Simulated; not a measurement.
# RbBr, PBE: a self-consistent calculation at fixed positions

Program: an electronic-structure code (development build), plane waves with its own PAW datasets. The cell matches entry 1010048 of the Crystallography Open Database, at 0.975 times its volume per atom.

## Input

Lengths are in Å, energies in eV and positions fractional. Keys for the starting density, mixing and convergence are left out.

```yaml
crystal:
  lattice:
    - [0.0, 3.399061, 3.399061]
    - [3.399061, 0.0, 3.399061]
    - [3.399061, 3.399061, 0.0]
  atoms:
    - { symbol: Rb, position: [0.0, 0.0, 0.0] }
    - { symbol: Br, position: [0.5, 0.5, 0.5] }
kpoints:
  mp_grid: { grid: [5, 5, 5], shift: [0.0, 0.0, 0.0] }
magnetization:
  spin_polarized: false
scf:
  occupations: { method: fermi_dirac }
  lower_state_search: "off"
hamiltonian:
  pseudopotentials: { kind: paw }
  xc: pbe
basis:
  ecutwfc: 420
```

## Result

- Free energy: -6054.0386 eV per cell, -3027.0193 eV per atom (its zero depends on the PAW datasets)
- Energy extrapolated to zero smearing: -6054.0386 eV per cell
- Valence electrons: 16
- k-points at the start of the run: 10
- Spin: not polarised

Electrons near each atom are the smooth valence density's integral over a sphere (radii in Å: Rb 1.40, Br 1.40). The spheres may overlap, only waves up to 11 Å⁻¹ are summed, and the values aren't ionic charges.

| Atom | Electrons |
|---|---|
| Rb 1 | 7.46 |
| Br 2 | 6.11 |

Long-wave Fourier components of the smooth valence density, as its integral over the cell times exp(-iG·r), in electrons:

| h k l | d, Å | Re | Im |
|---|---|---|---|
| 0 1 0 | 3.925 | 1.20 | 0.00 |
| 1 0 0 | 3.925 | 1.20 | 0.00 |
| 1 1 1 | 3.925 | 1.20 | 0.00 |
| 0 0 1 | 3.925 | 1.20 | 0.00 |
| 0 1 1 | 3.399 | 8.43 | 0.00 |
| 1 0 1 | 3.399 | 8.43 | 0.00 |
| 1 1 0 | 3.399 | 8.43 | 0.00 |
| 0 1 -1 | 2.404 | 4.55 | 0.00 |
| 1 0 -1 | 2.404 | 4.55 | 0.00 |
| 1 1 2 | 2.404 | 4.55 | 0.00 |
| 1 2 1 | 2.404 | 4.55 | 0.00 |
| 1 -1 0 | 2.404 | 4.55 | 0.00 |
| 2 1 1 | 2.404 | 4.55 | 0.00 |
| 0 1 2 | 2.050 | 1.16 | 0.00 |

This state isn't known to be the ground state.
